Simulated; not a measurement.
# CrCaF6, PBE with spin-orbit coupling: a self-consistent calculation at fixed positions

Program: an electronic-structure code (development build), plane waves with its own PAW datasets. The cell is strained, with displaced atoms. It was generated, and needn't be a real material.

## Input

Lengths are in Å, energies in eV and positions fractional. Keys for the starting density, mixing and convergence are left out.

```yaml
crystal:
  lattice:
    - [2.718322, 4.669112, 0.050311]
    - [-2.830082, 4.733636, 0.08259]
    - [0.008715, -3.06641, 4.882412]
  atoms:
    - { symbol: Cr, position: [0.999023, 0.990461, 0.983461], spin: 3, spin_axis: [0.00151, -0.53186, 0.84683] }
    - { symbol: Ca, position: [0.490428, 0.480322, 0.478583] }
    - { symbol: F, position: [0.229482, 0.620888, 0.784851] }
    - { symbol: F, position: [0.905275, 0.240154, 0.77188] }
    - { symbol: F, position: [0.615051, 0.913089, 0.746514] }
    - { symbol: F, position: [0.791364, 0.379729, 0.232044] }
    - { symbol: F, position: [0.054328, 0.80315, 0.220928] }
    - { symbol: F, position: [0.368231, 0.066877, 0.215618] }
kpoints:
  mp_grid: { grid: [4, 4, 4], shift: [0.0, 0.5, 0.0] }
magnetization:
  noncollinear: true
  spin_orbit: true
scf:
  occupations: { method: gaussian, width: 0.0385 }
hamiltonian:
  pseudopotentials: { kind: paw_fr }
  xc: pbe
basis:
  ecutwfc: 420
```

## Result

- Free energy: -10051.4642 eV per cell, -1256.4330 eV per atom (its zero depends on the PAW datasets)
- Energy extrapolated to zero smearing: -10051.4641 eV per cell
- Valence electrons: 66
- k-points at the start of the run: 64
- Spin: spinor wavefunctions
- Total spin moment of the cell: about (0.4, -1.9, 0.4) μB

Electrons near each atom are the smooth valence density's integral over a sphere (radii in Å: Cr 1.40, Ca 1.40, F 0.96). The spheres may overlap, only waves up to 11 Å⁻¹ are summed, and the values aren't ionic charges. The spin moments are the program's own, under a smooth weight round each atom that overlaps its neighbours', so an atom can show some of a neighbour's spin and they needn't add up to the total.

| Atom | Electrons | Spin moment (x, y, z), μB |
|---|---|---|
| Cr 1 | 13.58 | 0.37, -1.78, 0.36 |
| Ca 2 | 8.35 | 0.00, 0.00, 0.00 |
| F 3 | 6.65 | 0.02, -0.10, 0.02 |
| F 4 | 6.65 | 0.01, -0.07, 0.02 |
| F 5 | 6.63 | 0.01, -0.05, 0.01 |
| F 6 | 6.64 | 0.01, -0.04, 0.01 |
| F 7 | 6.65 | 0.02, -0.09, 0.02 |
| F 8 | 6.66 | 0.02, -0.09, 0.02 |

Long-wave Fourier components of the smooth valence density, as its integral over the cell times exp(-iG·r), in electrons:

| h k l | d, Å | Re | Im |
|---|---|---|---|
| 0 0 1 | 4.925 | 9.36 | 0.26 |
| 0 1 0 | 4.620 | 8.37 | 0.13 |
| 1 0 0 | 4.510 | 8.44 | 0.49 |
| 1 1 -1 | 4.443 | 9.41 | -0.65 |
| 1 1 0 | 4.016 | 19.5 | -0.01 |
| 0 1 -1 | 3.997 | 19.4 | 1.26 |
| 1 0 -1 | 3.975 | 20.4 | -1.14 |
| 0 1 1 | 2.968 | 12.4 | 1.43 |
| 1 0 1 | 2.917 | 13.6 | -1.12 |
| 1 1 -2 | 2.866 | 13.3 | -2.60 |
| 1 -1 0 | 2.773 | -0.54 | -0.96 |
| 1 2 -1 | 2.755 | -2.17 | 2.49 |
| 2 1 -1 | 2.701 | 0.26 | -0.20 |
| 1 1 1 | 2.533 | 1.07 | -0.02 |

This state isn't known to be the ground state.
